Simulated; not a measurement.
# Li2Yb2O6, PBE: a self-consistent calculation at fixed positions

Program: an electronic-structure code (development build), plane waves with its own PAW datasets. The cell is a known structure type with other elements put in, at an estimated volume. It was generated, and needn't be a real material.

## Input

Lengths are in Å, energies in eV and positions fractional. Keys for the starting density, mixing and convergence are left out.

```yaml
crystal:
  lattice:
    - [2.75777618, 4.77660444, 0.0]
    - [-2.75777618, 4.77660444, 0.0]
    - [-2.75777618, 1.59219811, 5.06403247]
  atoms:
    - { symbol: Li, position: [0.379, 0.242, 0.137] }
    - { symbol: Li, position: [0.621, 0.758, 0.863] }
    - { symbol: Yb, position: [0.1457, 0.7086, 0.4371] }
    - { symbol: Yb, position: [0.8543, 0.2914, 0.5629] }
    - { symbol: O, position: [0.546, 0.229, 0.714] }
    - { symbol: O, position: [0.225, 0.832, 0.714] }
    - { symbol: O, position: [0.943, 0.511, 0.714] }
    - { symbol: O, position: [0.454, 0.771, 0.286] }
    - { symbol: O, position: [0.775, 0.168, 0.286] }
    - { symbol: O, position: [0.057, 0.489, 0.286] }
kpoints:
  mp_grid: { grid: [4, 5, 4], shift: [0.5, 0.0, 0.5] }
magnetization:
  spin_polarized: true
scf:
  occupations: { method: gaussian, width: 0.1352 }
hamiltonian:
  pseudopotentials: { kind: paw }
  xc: pbe
basis:
  ecutwfc: 420
```

## Result

- Free energy: -31405.1220 eV per cell, -3140.5122 eV per atom (its zero depends on the PAW datasets)
- Energy extrapolated to zero smearing: -31405.0884 eV per cell
- Valence electrons: 90
- k-points at the start of the run: 40
- Spin: collinear
- Total spin moment of the cell: about 6.0 μB

Electrons near each atom are the smooth valence density's integral over a sphere (radii in Å: Li 1.40, Yb 1.40, O 0.95). The spheres may overlap, only waves up to 11 Å⁻¹ are summed, and the values aren't ionic charges. The spin moments are the program's own, from other spheres that don't overlap.

| Atom | Electrons | Spin moment, μB |
|---|---|---|
| Li 1 | 2.72 | 0.00 |
| Li 2 | 2.72 | 0.00 |
| Yb 3 | 22.70 | 1.08 |
| Yb 4 | 22.70 | 1.08 |
| O 5 | 5.58 | 0.58 |
| O 6 | 5.58 | 0.58 |
| O 7 | 5.58 | 0.58 |
| O 8 | 5.58 | 0.58 |
| O 9 | 5.58 | 0.58 |
| O 10 | 5.58 | 0.58 |

Long-wave Fourier components of the smooth valence density, as its integral over the cell times exp(-iG·r), in electrons:

| h k l | d, Å | Re | Im |
|---|---|---|---|
| 0 0 1 | 5.064 | -42.0 | 0.00 |
| 0 1 1 | 4.557 | 22.1 | 0.00 |
| 1 0 0 | 4.557 | 22.1 | 0.00 |
| 1 1 0 | 4.557 | 22.1 | 0.00 |
| 0 1 0 | 4.044 | -13.4 | 0.00 |
| 1 0 -1 | 4.044 | -13.4 | 0.00 |
| 1 1 1 | 4.044 | -13.4 | 0.00 |
| 0 1 2 | 2.973 | -29.0 | 0.00 |
| 1 0 1 | 2.973 | -29.0 | 0.00 |
| 1 1 -1 | 2.973 | -29.0 | 0.00 |
| 1 2 1 | 2.758 | 22.3 | 0.00 |
| 1 -1 -1 | 2.758 | 22.3 | 0.00 |
| 2 1 0 | 2.758 | 22.3 | 0.00 |
| 0 1 -1 | 2.564 | -0.99 | 0.00 |

This state isn't known to be the ground state.
